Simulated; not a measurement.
# TiCs2Cl6, PBE: a self-consistent calculation at fixed positions

Program: an electronic-structure code (development build), plane waves with its own PAW datasets. The cell is a known structure type with other elements put in, then strained and with its atoms displaced. It was generated, and needn't be a real material.

## Input

Lengths are in Å, energies in eV and positions fractional. Keys for the starting density, mixing and convergence are left out.

```yaml
crystal:
  lattice:
    - [-0.000202, 4.753674, 5.003404]
    - [5.330728, -0.241587, 5.244789]
    - [5.093333, 4.757664, -0.004192]
  atoms:
    - { symbol: Ti, position: [0.005521, 0.00497, 0.981352] }
    - { symbol: Cs, position: [0.259537, 0.227269, 0.221878] }
    - { symbol: Cs, position: [0.760182, 0.721768, 0.787324] }
    - { symbol: Cl, position: [0.750302, 0.225091, 0.230513] }
    - { symbol: Cl, position: [0.228401, 0.753773, 0.268347] }
    - { symbol: Cl, position: [0.25746, 0.767924, 0.754479] }
    - { symbol: Cl, position: [0.781332, 0.223767, 0.757265] }
    - { symbol: Cl, position: [0.241103, 0.244111, 0.749193] }
    - { symbol: Cl, position: [0.762202, 0.77006, 0.237706] }
kpoints:
  mp_grid: { grid: [3, 3, 3], shift: [0.0, 0.0, 0.0] }
magnetization:
  spin_polarized: false
scf:
  occupations: { method: fermi_dirac }
  lower_state_search: "off"
hamiltonian:
  pseudopotentials: { kind: paw }
  xc: pbe
basis:
  ecutwfc: 420
```

## Result

- Free energy: -20334.2793 eV per cell, -2259.3644 eV per atom (its zero depends on the PAW datasets)
- Energy extrapolated to zero smearing: -20334.2792 eV per cell
- Valence electrons: 72
- k-points at the start of the run: 14
- Spin: not polarised

Electrons near each atom are the smooth valence density's integral over a sphere (radii in Å: Ti 1.40, Cs 1.40, Cl 1.28). The spheres may overlap, only waves up to 11 Å⁻¹ are summed, and the values aren't ionic charges.

| Atom | Electrons |
|---|---|
| Ti 1 | 10.92 |
| Cs 2 | 6.70 |
| Cs 3 | 6.70 |
| Cl 4 | 6.21 |
| Cl 5 | 6.19 |
| Cl 6 | 6.21 |
| Cl 7 | 6.27 |
| Cl 8 | 6.21 |
| Cl 9 | 6.21 |

Long-wave Fourier components of the smooth valence density, as the integral over the cell of the density times exp(-iG·r), in electrons:

| h k l | d, Å | Re | Im |
|---|---|---|---|
| 0 1 0 | 6.126 | 13.7 | -0.19 |
| 0 0 1 | 5.764 | 13.4 | 1.05 |
| 1 0 0 | 5.753 | 12.5 | -0.46 |
| 1 1 1 | 5.740 | 12.0 | 0.33 |
| 0 1 1 | 5.204 | 9.36 | -1.63 |
| 1 1 0 | 5.118 | 8.90 | -0.76 |
| 1 0 1 | 4.868 | 9.30 | 3.59 |
| 1 2 1 | 3.732 | 8.16 | 2.32 |
| 1 -1 0 | 3.639 | 7.77 | -0.26 |
| 0 1 -1 | 3.614 | 7.25 | -0.51 |
| 1 0 -1 | 3.571 | 7.00 | 0.01 |
| 1 1 2 | 3.477 | 6.97 | 2.16 |
| 2 1 1 | 3.446 | 7.08 | 1.15 |
| 0 2 1 | 3.210 | 6.39 | -0.10 |

This state isn't known to be the ground state.
